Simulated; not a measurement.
# Li2Ta2O6, r2SCAN: a self-consistent calculation at fixed positions

Program: an electronic-structure code (development build), plane waves with its own PAW datasets. The cell is strained, with displaced atoms. It was generated, and needn't be a real material.

## Input

Lengths are in Å, energies in eV and positions fractional. Keys for the starting density, mixing and convergence are left out.

```yaml
crystal:
  lattice:
    - [5.200112, -0.053483, -0.02647]
    - [-2.646374, 4.40476, -0.005603]
    - [0.007284, -2.938066, 4.641405]
  atoms:
    - { symbol: Li, position: [0.292108, 0.579523, 0.874789] }
    - { symbol: Li, position: [0.788641, 0.582473, 0.381167] }
    - { symbol: Ta, position: [0.99537, 0.999334, 0.00273] }
    - { symbol: Ta, position: [0.494155, 0.002539, 0.50029] }
    - { symbol: O, position: [0.1233, 0.496146, 0.223723] }
    - { symbol: O, position: [0.728652, 0.855122, 0.223641] }
    - { symbol: O, position: [0.369647, 0.104303, 0.230735] }
    - { symbol: O, position: [0.228733, 0.095871, 0.720069] }
    - { symbol: O, position: [0.866566, 0.4989, 0.73276] }
    - { symbol: O, position: [0.611509, 0.850561, 0.723071] }
kpoints:
  mp_grid: { grid: [4, 5, 4], shift: [0.5, 0.5, 0.0] }
magnetization:
  spin_polarized: false
scf:
  occupations: { method: fermi_dirac, width: 0.0108 }
  lower_state_search: "off"
hamiltonian:
  pseudopotentials: { kind: paw }
  xc: r2scan
basis:
  ecutwfc: 500
```

## Result

- Free energy: -23724.0865 eV per cell, -2372.4086 eV per atom (its zero depends on the PAW datasets)
- Energy extrapolated to zero smearing: -23724.0865 eV per cell
- Valence electrons: 68
- k-points at the start of the run: 40
- Spin: not polarised

Electrons near each atom are the smooth valence density's integral over a sphere (radii in Å: Li 1.40, Ta 1.40, O 0.95). The spheres may overlap, only waves up to 11 Å⁻¹ are summed, and the values aren't ionic charges.

| Atom | Electrons |
|---|---|
| Li 1 | 3.29 |
| Li 2 | 3.28 |
| Ta 3 | 11.80 |
| Ta 4 | 11.92 |
| O 5 | 5.86 |
| O 6 | 5.83 |
| O 7 | 5.84 |
| O 8 | 5.84 |
| O 9 | 5.86 |
| O 10 | 5.82 |

Long-wave Fourier components of the smooth valence density, as the integral over the cell of the density times exp(-iG·r), in electrons:

| h k l | d, Å | Re | Im |
|---|---|---|---|
| 0 0 1 | 4.628 | -0.14 | -0.08 |
| 1 -1 0 | 4.297 | -0.05 | -0.47 |
| 1 0 0 | 4.204 | -0.42 | -0.28 |
| 0 1 -1 | 4.185 | -0.11 | 0.48 |
| 1 -1 1 | 3.775 | 16.4 | 4.24 |
| 1 0 -1 | 3.757 | 16.7 | -2.43 |
| 0 1 0 | 3.688 | 16.1 | 3.88 |
| 1 -1 -1 | 2.757 | 9.03 | 3.76 |
| 0 1 -2 | 2.731 | 9.10 | 3.28 |
| 1 0 1 | 2.715 | 9.66 | -2.38 |
| 2 -1 0 | 2.599 | 3.11 | 0.26 |
| 1 -2 1 | 2.568 | 2.76 | -0.09 |
| 1 1 -1 | 2.522 | 2.04 | 0.41 |
| 1 0 -2 | 2.367 | 0.48 | 0.23 |

This state isn't known to be the ground state.
